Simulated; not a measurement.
# HSnTlCa, r2SCAN: a self-consistent calculation at fixed positions

Program: an electronic-structure code (development build), plane waves with its own PAW datasets. The cell is a known structure type with other elements put in, at an estimated volume, with no exact symmetry. It was generated, and needn't be a real material.

## Input

Lengths are in Å, energies in eV and positions fractional. Keys for the starting density, mixing and convergence are left out.

```yaml
crystal:
  lattice:
    - [2.25931853, 3.86097847, -0.05331497]
    - [-2.24198737, 3.85097216, -0.02236047]
    - [-0.03506795, -0.04949661, 5.08919671]
  atoms:
    - { symbol: H, position: [0.669584, 0.667768, 0.964294] }
    - { symbol: Sn, position: [0.345013, 0.318751, 0.446577] }
    - { symbol: Tl, position: [0.656388, 0.68382, 0.624443] }
    - { symbol: Ca, position: [0.018165, 0.990537, 0.996668] }
kpoints:
  mp_grid: { grid: [5, 5, 4], shift: [0.0, 0.0, 0.5] }
magnetization:
  spin_polarized: false
scf:
  occupations: { method: fermi_dirac }
  lower_state_search: "off"
hamiltonian:
  pseudopotentials: { kind: paw }
  xc: r2scan
basis:
  ecutwfc: 500
```

## Result

- Free energy: -19335.1941 eV per cell, -4833.7985 eV per atom (its zero depends on the PAW datasets)
- Energy extrapolated to zero smearing: -19335.1901 eV per cell
- Valence electrons: 38
- k-points at the start of the run: 50
- Spin: not polarised

Electrons near each atom are the smooth valence density's integral over a sphere (radii in Å: H 0.66, Sn 1.40, Tl 1.40, Ca 1.40). The spheres may overlap, only waves up to 11 Å⁻¹ are summed, and the values aren't ionic charges.

| Atom | Electrons |
|---|---|
| H 1 | 0.68 |
| Sn 2 | 12.42 |
| Tl 3 | 11.68 |
| Ca 4 | 8.34 |

Long-wave Fourier components of the smooth valence density, as its integral over the cell times exp(-iG·r), in electrons:

| h k l | d, Å | Re | Im |
|---|---|---|---|
| 0 0 1 | 5.088 | -9.38 | 3.79 |
| 1 0 0 | 3.894 | -4.24 | -1.02 |
| 0 1 0 | 3.880 | -1.49 | 0.05 |
| 1 1 0 | 3.855 | -3.62 | 0.10 |
| 1 0 -1 | 3.125 | 19.4 | 3.45 |
| 1 1 -1 | 3.102 | 5.34 | -2.21 |
| 0 1 1 | 3.088 | 3.39 | 2.69 |
| 0 1 -1 | 3.082 | 17.9 | 4.25 |
| 1 0 1 | 3.061 | 5.88 | 1.12 |
| 1 1 1 | 3.045 | 18.6 | -4.52 |
| 0 0 2 | 2.544 | 10.8 | -0.93 |
| 1 -1 0 | 2.251 | 15.2 | -0.91 |
| 2 1 0 | 2.236 | 15.2 | -0.95 |
| 1 2 0 | 2.228 | 15.1 | -0.04 |

This state isn't known to be the ground state.
